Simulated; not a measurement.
# Sr3Cr2O8, r2SCAN: a self-consistent calculation at fixed positions

Program: an electronic-structure code (development build), plane waves with its own PAW datasets. The cell is strained, with displaced atoms. It was generated, and needn't be a real material.

## Input

Lengths are in Å, energies in eV and positions fractional. Keys for the starting density, mixing and convergence are left out.

```yaml
crystal:
  lattice:
    - [2.770818, 4.743483, 0.008695]
    - [-2.732218, 4.721197, 0.021241]
    - [-0.02807, -3.133948, 6.778836]
  atoms:
    - { symbol: Sr, position: [0.9603, 0.002378, 0.00645] }
    - { symbol: Sr, position: [0.223874, 0.226592, 0.620212] }
    - { symbol: Sr, position: [0.797519, 0.774794, 0.416225] }
    - { symbol: Cr, position: [0.410307, 0.381129, 0.2142] }
    - { symbol: Cr, position: [0.580146, 0.576776, 0.771558] }
    - { symbol: O, position: [0.31693, 0.357026, 0.980575] }
    - { symbol: O, position: [0.714758, 0.629729, 0.019989] }
    - { symbol: O, position: [0.711551, 0.226038, 0.645873] }
    - { symbol: O, position: [0.747755, 0.71316, 0.704458] }
    - { symbol: O, position: [0.241053, 0.750213, 0.694107] }
    - { symbol: O, position: [0.283923, 0.778096, 0.321416] }
    - { symbol: O, position: [0.766113, 0.277035, 0.315076] }
    - { symbol: O, position: [0.226649, 0.308938, 0.31943] }
kpoints:
  mp_grid: { grid: [4, 4, 3], shift: [0.0, 0.5, 0.5] }
magnetization:
  spin_polarized: false
scf:
  occupations: { method: fermi_dirac }
  lower_state_search: "off"
hamiltonian:
  pseudopotentials: { kind: paw }
  xc: r2scan
basis:
  ecutwfc: 500
```

## Result

- Free energy: -21991.4503 eV per cell, -1691.6500 eV per atom (its zero depends on the PAW datasets)
- Energy extrapolated to zero smearing: -21991.2735 eV per cell
- Valence electrons: 106
- k-points at the start of the run: 24
- Spin: not polarised

Electrons near each atom are the smooth valence density's integral over a sphere (radii in Å: Sr 1.40, Cr 1.40, O 0.95). The spheres may overlap, only waves up to 11 Å⁻¹ are summed, and the values aren't ionic charges.

| Atom | Electrons |
|---|---|
| Sr 1 | 7.99 |
| Sr 2 | 8.09 |
| Sr 3 | 8.12 |
| Cr 4 | 16.02 |
| Cr 5 | 16.49 |
| O 6 | 5.81 |
| O 7 | 5.68 |
| O 8 | 5.76 |
| O 9 | 5.77 |
| O 10 | 5.83 |
| O 11 | 5.63 |
| O 12 | 5.75 |
| O 13 | 5.74 |

Long-wave Fourier components of the smooth valence density, as its integral over the cell times exp(-iG·r), in electrons:

| h k l | d, Å | Re | Im |
|---|---|---|---|
| 0 0 1 | 6.789 | -3.38 | 1.06 |
| 1 0 0 | 4.647 | -14.1 | 1.28 |
| 0 1 0 | 4.624 | -19.0 | -2.48 |
| 1 1 -1 | 4.603 | -11.9 | 0.72 |
| 1 0 -1 | 4.324 | 8.97 | 2.30 |
| 1 1 0 | 4.302 | 7.73 | 2.85 |
| 0 1 -1 | 4.286 | 9.55 | 0.22 |
| 0 1 1 | 3.482 | -18.0 | -0.83 |
| 1 0 1 | 3.481 | -13.0 | -1.74 |
| 1 1 -2 | 3.455 | -17.5 | 4.31 |
| 0 0 2 | 3.394 | -19.4 | -2.16 |
| 1 0 -2 | 3.100 | 19.9 | 2.56 |
| 1 1 1 | 3.097 | 19.0 | 2.71 |
| 0 1 -2 | 3.079 | 22.3 | 1.10 |

This state isn't known to be the ground state.
